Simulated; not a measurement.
# S4C4Pb2N4, LDA: a self-consistent calculation at fixed positions

Program: an electronic-structure code (development build), plane waves with its own PAW datasets. The cell is strained, with displaced atoms. It was generated, and needn't be a real material.

## Input

Lengths are in Å, energies in eV and positions fractional. Keys for the starting density, mixing and convergence are left out.

```yaml
crystal:
  lattice:
    - [4.981386, 3.364394, 0.035135]
    - [4.934318, -3.294906, 0.017938]
    - [0.304978, -0.019214, -8.435113]
  atoms:
    - { symbol: S, position: [0.234417, 0.353587, 0.827608] }
    - { symbol: S, position: [0.651074, 0.762133, 0.672765] }
    - { symbol: S, position: [0.762681, 0.647636, 0.170074] }
    - { symbol: S, position: [0.350915, 0.231942, 0.326756] }
    - { symbol: C, position: [0.520578, 0.243216, 0.900223] }
    - { symbol: C, position: [0.753648, 0.482883, 0.603192] }
    - { symbol: C, position: [0.483757, 0.755295, 0.102473] }
    - { symbol: C, position: [0.247801, 0.511553, 0.397665] }
    - { symbol: Pb, position: [0.111443, 0.890183, 0.751048] }
    - { symbol: Pb, position: [0.885855, 0.115527, 0.249616] }
    - { symbol: "N", position: [0.71777, 0.164504, 0.946098] }
    - { symbol: "N", position: [0.835352, 0.280977, 0.551204] }
    - { symbol: "N", position: [0.282668, 0.834718, 0.051759] }
    - { symbol: "N", position: [0.16865, 0.718726, 0.445498] }
kpoints:
  mp_grid: { grid: [3, 4, 2], shift: [0.5, 0.0, 0.0] }
magnetization:
  spin_polarized: false
scf:
  occupations: { method: fermi_dirac }
  lower_state_search: "off"
hamiltonian:
  pseudopotentials: { kind: paw }
  xc: lda
basis:
  ecutwfc: 420
```

## Result

- Free energy: -29146.7191 eV per cell, -2081.9085 eV per atom (its zero depends on the PAW datasets)
- Energy extrapolated to zero smearing: -29146.7191 eV per cell
- Valence electrons: 88
- k-points at the start of the run: 14
- Spin: not polarised

Electrons near each atom are the smooth valence density's integral over a sphere (radii in Å: S 1.32, C 1.06, Pb 1.40, N 1.02). The spheres may overlap, only waves up to 11 Å⁻¹ are summed, and the values aren't ionic charges.

| Atom | Electrons |
|---|---|
| S 1 | 5.46 |
| S 2 | 5.55 |
| S 3 | 5.55 |
| S 4 | 5.54 |
| C 5 | 4.73 |
| C 6 | 4.69 |
| C 7 | 4.67 |
| C 8 | 4.63 |
| Pb 9 | 11.73 |
| Pb 10 | 11.73 |
| N 11 | 5.28 |
| N 12 | 5.20 |
| N 13 | 5.19 |
| N 14 | 5.16 |

Long-wave Fourier components of the smooth valence density, as the integral over the cell of the density times exp(-iG·r), in electrons:

| h k l | d, Å | Re | Im |
|---|---|---|---|
| 0 0 1 | 8.437 | 0.25 | -0.03 |
| 1 0 0 | 5.564 | 8.51 | 0.20 |
| 0 1 0 | 5.491 | 8.64 | -0.36 |
| 1 1 0 | 4.955 | 20.1 | -0.41 |
| 1 0 1 | 4.673 | -2.30 | 0.36 |
| 0 1 1 | 4.647 | 2.12 | 0.29 |
| 1 0 -1 | 4.617 | -13.3 | -0.18 |
| 0 1 -1 | 4.558 | 13.6 | 0.06 |
| 1 1 1 | 4.331 | -0.10 | 0.12 |
| 0 0 2 | 4.218 | -11.6 | 0.19 |
| 1 1 -1 | 4.216 | 0.10 | 0.06 |
| 1 0 2 | 3.383 | 2.57 | 0.06 |
| 0 1 2 | 3.380 | 2.51 | 0.36 |
| 1 0 -2 | 3.340 | -23.0 | -0.12 |

This state isn't known to be the ground state.
